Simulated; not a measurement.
# Se3VP, PBE: a self-consistent calculation at fixed positions

Program: an electronic-structure code (development build), plane waves with its own PAW datasets. The system is an isolated atom, molecule or cluster in a periodic box.

## Input

Lengths are in Å, energies in eV and positions fractional. Keys for the starting density, mixing and convergence are left out.

```yaml
crystal:
  lattice:
    - [12.936266, 0.0, 0.0]
    - [0.0, 15.763541, 0.0]
    - [0.0, 0.0, 16.116863]
  atoms:
    - { symbol: Se, position: [0.569608483, 0.473867776, 0.486818899] }
    - { symbol: V, position: [0.446249219, 0.602167672, 0.49613697] }
    - { symbol: P, position: [0.467802373, 0.353198503, 0.488914159] }
    - { symbol: Se, position: [0.430391517, 0.646801497, 0.345455516] }
    - { symbol: Se, position: [0.483562477, 0.577817896, 0.654544484] }
kpoints:
  mp_grid: { grid: [1, 1, 1], shift: [0.0, 0.0, 0.0] }
magnetization:
  spin_polarized: false
scf:
  occupations: { method: methfessel_paxton, width: 0.0111 }
  lower_state_search: "off"
hamiltonian:
  pseudopotentials: { kind: paw }
  xc: pbe
basis:
  ecutwfc: 420
```

## Result

- Free energy: -20069.7045 eV per cell, -4013.9409 eV per atom (its zero depends on the PAW datasets)
- Energy extrapolated to zero smearing: -20069.7045 eV per cell
- Valence electrons: 66
- k-points at the start of the run: 1
- Spin: not polarised

Electrons near each atom are the smooth valence density's integral over a sphere (radii in Å: Se 1.40, V 1.40, P 1.39). The spheres may overlap, only waves up to 11 Å⁻¹ are summed, and the values aren't ionic charges.

| Atom | Electrons |
|---|---|
| Se 1 | 14.82 |
| V 2 | 11.63 |
| P 3 | 3.96 |
| Se 4 | 14.73 |
| Se 5 | 14.70 |

Long-wave Fourier components of the smooth valence density, as its integral over the cell times exp(-iG·r), in electrons:

| h k l | d, Å | Re | Im |
|---|---|---|---|
| 0 0 1 | 16.117 | -50.8 | -1.95 |
| 0 1 0 | 15.764 | -52.0 | 21.2 |
| 1 0 0 | 12.936 | -60.3 | -6.70 |
| 0 1 1 | 11.269 | 44.8 | -14.2 |
| 0 1 -1 | 11.269 | 36.9 | -10.4 |
| 1 0 1 | 10.088 | 42.6 | 3.64 |
| 1 0 -1 | 10.088 | 50.0 | 2.41 |
| 1 1 0 | 10.000 | 56.3 | -16.8 |
| 1 -1 0 | 10.000 | 38.9 | 22.2 |
| 1 1 1 | 8.497 | -44.5 | 9.86 |
| 1 1 -1 | 8.497 | -42.0 | 12.1 |
| 1 -1 1 | 8.497 | -26.6 | -5.36 |
| 1 -1 -1 | 8.497 | -35.9 | -18.1 |
| 0 0 2 | 8.058 | 19.7 | 3.66 |

This state isn't known to be the ground state.
